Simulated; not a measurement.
# I4Tl2Ag2, r2SCAN50: a self-consistent calculation at fixed positions

Program: an electronic-structure code (development build), plane waves with its own PAW datasets. The cell is strained, with displaced atoms. It was generated, and needn't be a real material.

## Input

Lengths are in Å, energies in eV and positions fractional. Keys for the starting density, mixing and convergence are left out.

```yaml
crystal:
  lattice:
    - [-4.296178, 4.281067, 3.928272]
    - [4.314176, -4.2778, 3.94431]
    - [4.260882, 4.242503, -3.924715]
  atoms:
    - { symbol: I, position: [0.643856, 0.177759, 0.889859] }
    - { symbol: I, position: [0.162427, 0.328106, 0.480358] }
    - { symbol: I, position: [0.343626, 0.858994, 0.203832] }
    - { symbol: I, position: [0.765068, 0.659314, 0.444258] }
    - { symbol: Tl, position: [0.24972, 0.292424, 0.029484] }
    - { symbol: Tl, position: [0.744138, 0.714784, 0.983036] }
    - { symbol: Ag, position: [0.227053, 0.767122, 0.520476] }
    - { symbol: Ag, position: [0.797824, 0.268073, 0.534764] }
kpoints:
  mp_grid: { grid: [2, 2, 2], shift: [0, 0, 0] }
magnetization:
  spin_polarized: false
scf:
  occupations: { method: fermi_dirac }
hamiltonian:
  pseudopotentials: { kind: paw }
  xc: r2scan50
basis:
  ecutwfc: 500
```

## Result

The hybrid ran on the mesh above. Its free energy and density were then corrected to a 3×3×3 mesh, by adding the change that an r2SCAN run showed between the two meshes.

- Free energy: -68230.5716 eV per cell, -8528.8214 eV per atom (its zero depends on the PAW datasets)
- Valence electrons: 132
- k-points at the start of the run: 8
- Spin: not polarised

Electrons near each atom are the smooth valence density's integral over a sphere (radii in Å: I 1.40, Tl 1.40, Ag 1.40). The spheres may overlap, only waves up to 11 Å⁻¹ are summed, and the values aren't ionic charges.

| Atom | Electrons |
|---|---|
| I 1 | 15.11 |
| I 2 | 15.14 |
| I 3 | 15.13 |
| I 4 | 15.12 |
| Tl 5 | 11.12 |
| Tl 6 | 11.11 |
| Ag 7 | 17.96 |
| Ag 8 | 17.93 |

Long-wave Fourier components of the smooth valence density, as its integral over the cell times exp(-iG·r), in electrons:

| h k l | d, Å | Re | Im |
|---|---|---|---|
| 1 -1 0 | 6.070 | -22.3 | -1.10 |
| 0 0 1 | 6.020 | -25.1 | -6.58 |
| 0 1 0 | 5.812 | -4.28 | -2.27 |
| 1 0 -1 | 5.786 | -5.84 | 3.08 |
| 1 0 0 | 5.786 | -1.11 | 0.82 |
| 0 1 -1 | 5.781 | -3.53 | -4.60 |
| 1 -1 -1 | 4.287 | 18.0 | 1.50 |
| 1 -1 1 | 4.262 | 17.3 | -10.1 |
| 1 1 -1 | 3.936 | 1.81 | 5.83 |
| 1 -2 0 | 3.458 | -45.7 | -7.55 |
| 2 -1 -1 | 3.448 | -11.2 | -5.10 |
| 1 -2 1 | 3.445 | 32.5 | 7.55 |
| 2 -1 0 | 3.442 | 24.5 | 12.0 |
| 0 1 1 | 3.441 | 29.1 | -5.31 |

This state isn't known to be the ground state.
